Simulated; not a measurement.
# Be2K2F8Pb, PBE: a self-consistent calculation at fixed positions

Program: an electronic-structure code (development build), plane waves with its own PAW datasets. The cell is strained, with displaced atoms. It was generated, and needn't be a real material.

## Input

Lengths are in Å, energies in eV and positions fractional. Keys for the starting density, mixing and convergence are left out.

```yaml
crystal:
  lattice:
    - [5.669521, -0.037982, -0.057945]
    - [-2.867654, 4.94868, 0.093371]
    - [-2.918311, 1.755368, 6.954935]
  atoms:
    - { symbol: Be, position: [0.407973, 0.587355, 0.225198] }
    - { symbol: Be, position: [0.589532, 0.399486, 0.778907] }
    - { symbol: K, position: [0.212513, 0.79025, 0.619108] }
    - { symbol: K, position: [0.814657, 0.201563, 0.388731] }
    - { symbol: F, position: [0.342531, 0.685575, 0.989594] }
    - { symbol: F, position: [0.646149, 0.330364, 0.994396] }
    - { symbol: Pb, position: [0.990715, 0.014984, 0.991726] }
    - { symbol: F, position: [0.279158, 0.738688, 0.280119] }
    - { symbol: F, position: [0.287373, 0.266701, 0.291608] }
    - { symbol: F, position: [0.740902, 0.732278, 0.287864] }
    - { symbol: F, position: [0.727902, 0.280632, 0.705311] }
    - { symbol: F, position: [0.239754, 0.269679, 0.721047] }
    - { symbol: F, position: [0.729393, 0.760945, 0.700452] }
kpoints:
  mp_grid: { grid: [4, 4, 3], shift: [0.5, 0.5, 0.0] }
magnetization:
  spin_polarized: false
scf:
  occupations: { method: fermi_dirac }
  lower_state_search: "off"
hamiltonian:
  pseudopotentials: { kind: paw }
  xc: pbe
basis:
  ecutwfc: 420
```

## Result

- Free energy: -21650.2815 eV per cell, -1665.4063 eV per atom (its zero depends on the PAW datasets)
- Energy extrapolated to zero smearing: -21650.2815 eV per cell
- Valence electrons: 92
- k-points at the start of the run: 24
- Spin: not polarised

Electrons near each atom are the smooth valence density's integral over a sphere (radii in Å: Be 1.31, K 1.40, F 0.96, Pb 1.40). The spheres may overlap, only waves up to 11 Å⁻¹ are summed, and the values aren't ionic charges.

| Atom | Electrons |
|---|---|
| Be 1 | 5.09 |
| Be 2 | 4.70 |
| K 3 | 7.83 |
| K 4 | 7.82 |
| F 5 | 6.73 |
| F 6 | 6.76 |
| Pb 7 | 11.63 |
| F 8 | 6.73 |
| F 9 | 6.76 |
| F 10 | 6.74 |
| F 11 | 6.73 |
| F 12 | 6.73 |
| F 13 | 6.71 |

Long-wave Fourier components of the smooth valence density, as its integral over the cell times exp(-iG·r), in electrons:

| h k l | d, Å | Re | Im |
|---|---|---|---|
| 0 0 1 | 6.902 | 4.50 | 1.39 |
| 1 -1 -1 | 4.840 | 2.41 | 0.45 |
| 0 1 0 | 4.766 | 3.18 | -0.43 |
| 1 0 0 | 4.751 | 0.96 | 0.12 |
| 0 1 1 | 4.496 | 6.99 | -0.28 |
| 1 0 -1 | 4.427 | 4.54 | -2.10 |
| 1 -1 0 | 4.407 | 6.59 | 2.99 |
| 1 -1 -2 | 3.631 | -2.95 | -1.68 |
| 1 0 1 | 3.545 | -4.61 | 0.29 |
| 0 1 -1 | 3.523 | -3.46 | -0.89 |
| 0 0 2 | 3.451 | -10.8 | 1.19 |
| 0 1 2 | 3.212 | 13.4 | -0.63 |
| 1 0 -2 | 3.166 | 9.15 | 1.15 |
| 1 -1 1 | 3.126 | 10.4 | -0.61 |

This state isn't known to be the ground state.
